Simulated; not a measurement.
# PtI, r2SCAN: a self-consistent calculation at fixed positions

Program: an electronic-structure code (development build), plane waves with its own PAW datasets. The cell is a known structure type with other elements put in, at an estimated volume. It was generated, and needn't be a real material.

## Input

Lengths are in Å, energies in eV and positions fractional. Keys for the starting density, mixing and convergence are left out.

```yaml
crystal:
  lattice:
    - [0.0, 3.08939, 3.08939]
    - [3.08939, 0.0, 3.08939]
    - [3.08939, 3.08939, 0.0]
  atoms:
    - { symbol: Pt, position: [0.0, 0.0, 0.0] }
    - { symbol: I, position: [0.5, 0.5, 0.5] }
kpoints:
  mp_grid: { grid: [5, 5, 5], shift: [0.0, 0.0, 0.0] }
magnetization:
  spin_polarized: false
scf:
  occupations: { method: fermi_dirac }
  lower_state_search: "off"
hamiltonian:
  pseudopotentials: { kind: paw }
  xc: r2scan
basis:
  ecutwfc: 500
```

## Result

- Free energy: -20063.4671 eV per cell, -10031.7336 eV per atom (its zero depends on the PAW datasets)
- Energy extrapolated to zero smearing: -20063.4448 eV per cell
- Valence electrons: 35
- k-points at the start of the run: 10
- Spin: not polarised

Electrons near each atom are the smooth valence density's integral over a sphere (radii in Å: Pt 1.40, I 1.40). The spheres may overlap, only waves up to 11 Å⁻¹ are summed, and the values aren't ionic charges.

| Atom | Electrons |
|---|---|
| Pt 1 | 16.63 |
| I 2 | 14.89 |

Long-wave Fourier components of the smooth valence density, as its integral over the cell times exp(-iG·r), in electrons:

| h k l | d, Å | Re | Im |
|---|---|---|---|
| 0 0 1 | 3.567 | 1.06 | 0.00 |
| 0 1 0 | 3.567 | 1.06 | 0.00 |
| 1 0 0 | 3.567 | 1.06 | 0.00 |
| 1 1 1 | 3.567 | 1.06 | 0.00 |
| 0 1 1 | 3.089 | 21.4 | 0.00 |
| 1 0 1 | 3.089 | 21.4 | 0.00 |
| 1 1 0 | 3.089 | 21.4 | 0.00 |
| 1 -1 0 | 2.184 | 14.7 | 0.00 |
| 0 1 -1 | 2.184 | 14.7 | 0.00 |
| 1 0 -1 | 2.184 | 14.7 | 0.00 |
| 1 2 1 | 2.184 | 14.7 | 0.00 |
| 2 1 1 | 2.184 | 14.7 | 0.00 |
| 1 1 2 | 2.184 | 14.7 | 0.00 |
| 0 1 2 | 1.863 | -0.22 | 0.00 |

This state isn't known to be the ground state.
